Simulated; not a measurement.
# Ge2CaOsO6, r2SCAN: a self-consistent calculation at fixed positions

Program: an electronic-structure code (development build), plane waves with its own PAW datasets. The cell is a known structure type with other elements put in, then strained and with its atoms displaced. It was generated, and needn't be a real material.

## Input

Lengths are in Å, energies in eV and positions fractional. Keys for the starting density, mixing and convergence are left out.

```yaml
crystal:
  lattice:
    - [0.012198, 3.797006, 3.89942]
    - [3.874744, 0.053923, 3.857695]
    - [3.947456, 3.827993, -0.01879]
  atoms:
    - { symbol: Ge, position: [0.204726, 0.246906, 0.248391] }
    - { symbol: Ge, position: [0.787477, 0.727341, 0.755] }
    - { symbol: Ca, position: [0.49175, 0.519515, 0.47741] }
    - { symbol: Os, position: [0.022197, 0.995111, 0.99119] }
    - { symbol: O, position: [0.72003, 0.279783, 0.198733] }
    - { symbol: O, position: [0.271863, 0.750574, 0.19872] }
    - { symbol: O, position: [0.245041, 0.762403, 0.764412] }
    - { symbol: O, position: [0.800119, 0.257665, 0.736951] }
    - { symbol: O, position: [0.245887, 0.234947, 0.749888] }
    - { symbol: O, position: [0.728703, 0.845465, 0.194159] }
kpoints:
  mp_grid: { grid: [4, 4, 4], shift: [0.5, 0.5, 0.5] }
magnetization:
  spin_polarized: false
scf:
  occupations: { method: fermi_dirac }
  lower_state_search: "off"
hamiltonian:
  pseudopotentials: { kind: paw }
  xc: r2scan
total_charge: 1
basis:
  ecutwfc: 500
```

## Result

- Free energy: -25240.5329 eV per cell, -2524.0533 eV per atom (its zero depends on the PAW datasets)
- Energy extrapolated to zero smearing: -25240.4801 eV per cell
- Valence electrons: 89
- k-points at the start of the run: 32
- Spin: not polarised

Electrons near each atom are the smooth valence density's integral over a sphere (radii in Å: Ge 1.40, Ca 1.40, Os 1.40, O 0.95). The spheres may overlap, only waves up to 11 Å⁻¹ are summed, and the values aren't ionic charges.

| Atom | Electrons |
|---|---|
| Ge 1 | 12.13 |
| Ge 2 | 12.14 |
| Ca 3 | 9.55 |
| Os 4 | 17.13 |
| O 5 | 5.69 |
| O 6 | 5.91 |
| O 7 | 5.80 |
| O 8 | 5.79 |
| O 9 | 5.79 |
| O 10 | 5.78 |

Long-wave Fourier components of the smooth valence density, as its integral over the cell times exp(-iG·r), in electrons:

| h k l | d, Å | Re | Im |
|---|---|---|---|
| 0 0 1 | 4.502 | 10.0 | 0.48 |
| 1 1 1 | 4.474 | 5.48 | -1.49 |
| 1 0 0 | 4.453 | 9.45 | -2.12 |
| 0 1 0 | 4.391 | 5.55 | 0.21 |
| 0 1 1 | 3.904 | 6.16 | 0.72 |
| 1 1 0 | 3.888 | 7.16 | -4.94 |
| 1 0 1 | 3.785 | 5.98 | 4.98 |
| 1 0 -1 | 2.776 | 21.8 | -4.17 |
| 1 1 2 | 2.748 | 23.5 | 1.32 |
| 1 2 1 | 2.733 | 23.3 | 4.20 |
| 2 1 1 | 2.720 | 20.7 | 4.10 |
| 0 1 -1 | 2.703 | 23.8 | 2.94 |
| 1 -1 0 | 2.688 | 20.8 | 0.80 |
| 0 1 2 | 2.370 | 1.68 | 0.70 |

This state isn't known to be the ground state.
